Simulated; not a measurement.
# Np2O4, r2SCAN: a self-consistent calculation at fixed positions

Program: an electronic-structure code (development build), plane waves with its own PAW datasets. The cell is a known structure type with other elements put in, at an estimated volume. It was generated, and needn't be a real material.

## Input

Lengths are in Å, energies in eV and positions fractional. Keys for the starting density, mixing and convergence are left out.

```yaml
crystal:
  lattice:
    - [2.7632106, 2.7632106, 0.0]
    - [-2.7632106, 2.7632106, 0.0]
    - [0.0, 0.0, 5.5264212]
  atoms:
    - { symbol: Np, position: [0.0, 0.0, 0.0], spin: 3.0 }
    - { symbol: Np, position: [0.5, 0.5, 0.5], spin: 3.0 }
    - { symbol: O, position: [0.5, 0.0, 0.25] }
    - { symbol: O, position: [0.0, 0.5, 0.75] }
    - { symbol: O, position: [0.5, 0.0, 0.75] }
    - { symbol: O, position: [0.0, 0.5, 0.25] }
kpoints:
  mp_grid: { grid: [5, 5, 3], shift: [0.0, 0.0, 0.5] }
magnetization:
  spin_polarized: true
scf:
  occupations: { method: fermi_dirac }
hamiltonian:
  pseudopotentials: { kind: paw }
  xc: r2scan
basis:
  ecutwfc: 500
```

## Result

- Free energy: -31430.0420 eV per cell, -5238.3403 eV per atom (its zero depends on the PAW datasets)
- Energy extrapolated to zero smearing: -31430.0390 eV per cell
- Valence electrons: 54
- k-points at the start of the run: 38 (the crystal's symmetry wasn't imposed)
- Spin: collinear
- Total spin moment of the cell: about 6.0 μB

Electrons near each atom are the smooth valence density's integral over a sphere (radii in Å: Np 1.40, O 0.95). The spheres may overlap, only waves up to 11 Å⁻¹ are summed, and the values aren't ionic charges. The spin moments are the program's own, from other spheres that don't overlap.

| Atom | Electrons | Spin moment, μB |
|---|---|---|
| Np 1 | 11.96 | 2.73 |
| Np 2 | 11.96 | 2.73 |
| O 3 | 5.73 | -0.03 |
| O 4 | 5.73 | -0.03 |
| O 5 | 5.73 | -0.03 |
| O 6 | 5.73 | -0.03 |

Long-wave Fourier components of the smooth valence density, as the integral over the cell of the density times exp(-iG·r), in electrons:

| h k l | d, Å | Re | Im |
|---|---|---|---|
| 0 1 1 | 3.191 | 14.2 | 0.00 |
| 0 1 -1 | 3.191 | 14.2 | 0.00 |
| 1 0 1 | 3.191 | 14.2 | 0.00 |
| 1 0 -1 | 3.191 | 14.2 | 0.00 |
| 0 0 2 | 2.763 | -5.79 | 0.00 |
| 1 1 0 | 2.763 | -5.79 | 0.00 |
| 1 -1 0 | 2.763 | -5.79 | 0.00 |
| 0 2 0 | 1.954 | 17.2 | 0.00 |
| 1 1 2 | 1.954 | 17.2 | 0.00 |
| 1 1 -2 | 1.954 | 17.2 | 0.00 |
| 1 -1 2 | 1.954 | 17.2 | 0.00 |
| 1 -1 -2 | 1.954 | 17.2 | 0.00 |
| 2 0 0 | 1.954 | 17.2 | 0.00 |
| 0 1 3 | 1.666 | 2.99 | 0.00 |

This state isn't known to be the ground state. An open f shell has many self-consistent states, and a run often ends in a higher one.
